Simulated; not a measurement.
# O4YInBi2, a composed functional: a self-consistent calculation at fixed positions

Program: an electronic-structure code (development build), plane waves with its own PAW datasets. The cell is a known structure type with other elements put in, then strained and with its atoms displaced. It was generated, and needn't be a real material.

## Input

Lengths are in Å, energies in eV and positions fractional. Keys for the starting density, mixing and convergence are left out.

```yaml
crystal:
  lattice:
    - [4.044989, 0.093151, 0.029265]
    - [0.093151, 3.83036, 0.05041]
    - [0.067233, 0.11581, 8.76394]
  atoms:
    - { symbol: O, position: [0.525119, 0.012108, 0.840216] }
    - { symbol: O, position: [0.007489, 0.504216, 0.837121] }
    - { symbol: O, position: [0.504691, 0.005855, 0.159256] }
    - { symbol: O, position: [0.015898, 0.505938, 0.156298] }
    - { symbol: "Y", position: [0.011442, 0.993151, 0.991936] }
    - { symbol: In, position: [0.987187, 0.0204, 0.496321] }
    - { symbol: Bi, position: [0.505834, 0.487389, 0.714585] }
    - { symbol: Bi, position: [0.494392, 0.511079, 0.290518] }
kpoints:
  mp_grid: { grid: [5, 5, 2], shift: [0.0, 0.0, 0.0] }
magnetization:
  spin_polarized: false
scf:
  occupations: { method: cold, width: 0.0648 }
  lower_state_search: "off"
hamiltonian:
  pseudopotentials: { kind: paw }
  xc: { exchange: { b88: 0.64, pbe: 0.36 }, correlation: lda }
total_charge: 2
basis:
  ecutwfc: 420
```

## Result

- Free energy: -36942.3567 eV per cell, -4617.7946 eV per atom (its zero depends on the PAW datasets)
- Energy extrapolated to zero smearing: -36942.3560 eV per cell
- Valence electrons: 76
- k-points at the start of the run: 26
- Spin: not polarised

Electrons near each atom are the smooth valence density's integral over a sphere (radii in Å: O 0.95, Y 1.40, In 1.40, Bi 1.40). The spheres may overlap, only waves up to 11 Å⁻¹ are summed, and the values aren't ionic charges.

| Atom | Electrons |
|---|---|
| O 1 | 5.67 |
| O 2 | 5.64 |
| O 3 | 5.60 |
| O 4 | 5.59 |
| Y 5 | 8.71 |
| In 6 | 11.22 |
| Bi 7 | 12.69 |
| Bi 8 | 12.64 |

Long-wave Fourier components of the smooth valence density, as its integral over the cell times exp(-iG·r), in electrons:

| h k l | d, Å | Re | Im |
|---|---|---|---|
| 0 0 1 | 8.761 | 4.12 | 0.45 |
| 0 0 2 | 4.380 | -10.9 | 1.58 |
| 1 0 0 | 4.041 | -3.89 | 0.48 |
| 0 1 0 | 3.826 | -3.81 | -1.20 |
| 1 0 1 | 3.689 | 0.97 | -0.85 |
| 1 0 -1 | 3.650 | 3.70 | -1.29 |
| 0 1 1 | 3.540 | 3.70 | 1.16 |
| 0 1 -1 | 3.474 | 0.76 | 1.26 |
| 1 0 2 | 2.991 | 26.0 | 0.47 |
| 1 0 -2 | 2.950 | 26.5 | -0.24 |
| 0 0 3 | 2.920 | -9.84 | -0.81 |
| 0 1 2 | 2.919 | 25.5 | 0.00 |
| 1 1 0 | 2.846 | 9.65 | 1.80 |
| 0 1 -2 | 2.845 | 25.3 | -1.11 |

This state isn't known to be the ground state.
